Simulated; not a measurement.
# Sb2Na6Ga, r2SCAN: a self-consistent calculation at fixed positions

Program: an electronic-structure code (development build), plane waves with its own PAW datasets. The cell is a crystal's, with a point defect. It was generated, and needn't be a real material.

## Input

Lengths are in Å, energies in eV and positions fractional. Keys for the starting density, mixing and convergence are left out.

```yaml
crystal:
  lattice:
    - [5.599197, 0.026734, -0.013257]
    - [-2.776446, 4.804448, 0.048384]
    - [-0.023508, 0.085499, 9.721154]
  atoms:
    - { symbol: Sb, position: [0.375147, 0.702793, 0.256612] }
    - { symbol: Sb, position: [0.704988, 0.351147, 0.763965] }
    - { symbol: Na, position: [0.025482, 0.004144, 0.260728] }
    - { symbol: Na, position: [0.999361, 0.992132, 0.731861] }
    - { symbol: Na, position: [0.31821, 0.69363, 0.595734] }
    - { symbol: Na, position: [0.645518, 0.351168, 0.096972] }
    - { symbol: Na, position: [0.329648, 0.658101, 0.903059] }
    - { symbol: Na, position: [0.677623, 0.349238, 0.424186] }
    - { symbol: Ga, position: [0.841745, 0.020835, 0.514542] }
kpoints:
  mp_grid: { grid: [4, 4, 2], shift: [0.5, 0.5, 0.5] }
magnetization:
  spin_polarized: false
scf:
  occupations: { method: fermi_dirac }
  lower_state_search: "off"
hamiltonian:
  pseudopotentials: { kind: paw }
  xc: r2scan
basis:
  ecutwfc: 500
```

## Result

- Free energy: -25721.8033 eV per cell, -2857.9781 eV per atom (its zero depends on the PAW datasets)
- Energy extrapolated to zero smearing: -25721.7343 eV per cell
- Valence electrons: 97
- k-points at the start of the run: 16
- Spin: not polarised

Electrons near each atom are the smooth valence density's integral over a sphere (radii in Å: Sb 1.40, Na 1.40, Ga 1.40). The spheres may overlap, only waves up to 11 Å⁻¹ are summed, and the values aren't ionic charges.

| Atom | Electrons |
|---|---|
| Sb 1 | 13.06 |
| Sb 2 | 13.07 |
| Na 3 | 8.30 |
| Na 4 | 8.41 |
| Na 5 | 8.29 |
| Na 6 | 8.20 |
| Na 7 | 8.19 |
| Na 8 | 8.30 |
| Ga 9 | 11.86 |

Long-wave Fourier components of the smooth valence density, as its integral over the cell times exp(-iG·r), in electrons:

| h k l | d, Å | Re | Im |
|---|---|---|---|
| 0 0 1 | 9.720 | -14.0 | 1.98 |
| 1 0 0 | 4.861 | -5.58 | 10.5 |
| 0 0 2 | 4.860 | -15.7 | -0.53 |
| 1 -1 0 | 4.821 | -7.76 | 7.76 |
| 0 1 0 | 4.817 | -0.24 | 1.80 |
| 1 0 1 | 4.356 | -15.5 | -2.57 |
| 0 1 1 | 4.346 | -7.44 | -1.86 |
| 1 -1 -1 | 4.341 | -7.29 | -6.38 |
| 1 0 -1 | 4.340 | -1.30 | -14.2 |
| 1 -1 1 | 4.297 | 0.25 | -13.0 |
| 0 1 -1 | 4.286 | -19.2 | 1.69 |
| 0 1 2 | 3.452 | -0.98 | -8.29 |
| 1 -1 -2 | 3.445 | -4.34 | 9.21 |
| 1 0 2 | 3.445 | -3.66 | 6.31 |

This state isn't known to be the ground state.
